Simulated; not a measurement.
# O, PBE: a self-consistent calculation at fixed positions

Program: an electronic-structure code (development build), plane waves with its own PAW datasets. The system is an isolated atom, molecule or cluster in a periodic box.

## Input

Lengths are in Å, energies in eV and positions fractional. Keys for the starting density, mixing and convergence are left out.

```yaml
crystal:
  lattice:
    - [6.334019, 0.0, 0.0]
    - [0.0, 7.769493, 0.0]
    - [0.0, 0.0, 8.291079]
  atoms:
    - { symbol: O, position: [0.538184, 0.52553, 0.875887] }
kpoints:
  mp_grid: { grid: [1, 1, 1], shift: [0.0, 0.0, 0.0] }
magnetization:
  spin_polarized: false
scf:
  occupations: { method: fermi_dirac }
  lower_state_search: "off"
hamiltonian:
  pseudopotentials: { kind: paw }
  xc: pbe
basis:
  ecutwfc: 420
```

## Result

- Free energy: -560.3367 eV per cell, -560.3367 eV per atom (its zero depends on the PAW datasets)
- Energy extrapolated to zero smearing: -560.1457 eV per cell
- Valence electrons: 6
- k-points at the start of the run: 1
- Spin: not polarised

Electrons near each atom are the smooth valence density's integral over a sphere (radii in Å: O 0.95). The spheres may overlap, only waves up to 11 Å⁻¹ are summed, and the values aren't ionic charges.

| Atom | Electrons |
|---|---|
| O 1 | 5.00 |

Long-wave Fourier components of the smooth valence density, as its integral over the cell times exp(-iG·r), in electrons:

| h k l | d, Å | Re | Im |
|---|---|---|---|
| 0 0 1 | 8.291 | 4.05 | 4.01 |
| 0 1 0 | 7.769 | -5.59 | 0.90 |
| 1 0 0 | 6.334 | -5.34 | 1.31 |
| 0 1 1 | 5.669 | -4.38 | -3.12 |
| 0 1 -1 | 5.669 | -3.17 | 4.35 |
| 1 0 1 | 5.033 | -4.49 | -2.69 |
| 1 0 -1 | 5.033 | -2.74 | 4.46 |
| 1 1 0 | 4.909 | 4.79 | -2.03 |
| 1 -1 0 | 4.909 | 5.18 | -0.41 |
| 1 1 1 | 4.224 | 4.60 | 1.84 |
| 1 1 -1 | 4.224 | 1.89 | -4.58 |
| 1 -1 1 | 4.224 | 3.79 | 3.19 |
| 1 -1 -1 | 4.224 | 3.24 | -3.75 |
| 0 0 2 | 4.146 | 0.05 | 4.92 |

This state isn't known to be the ground state.
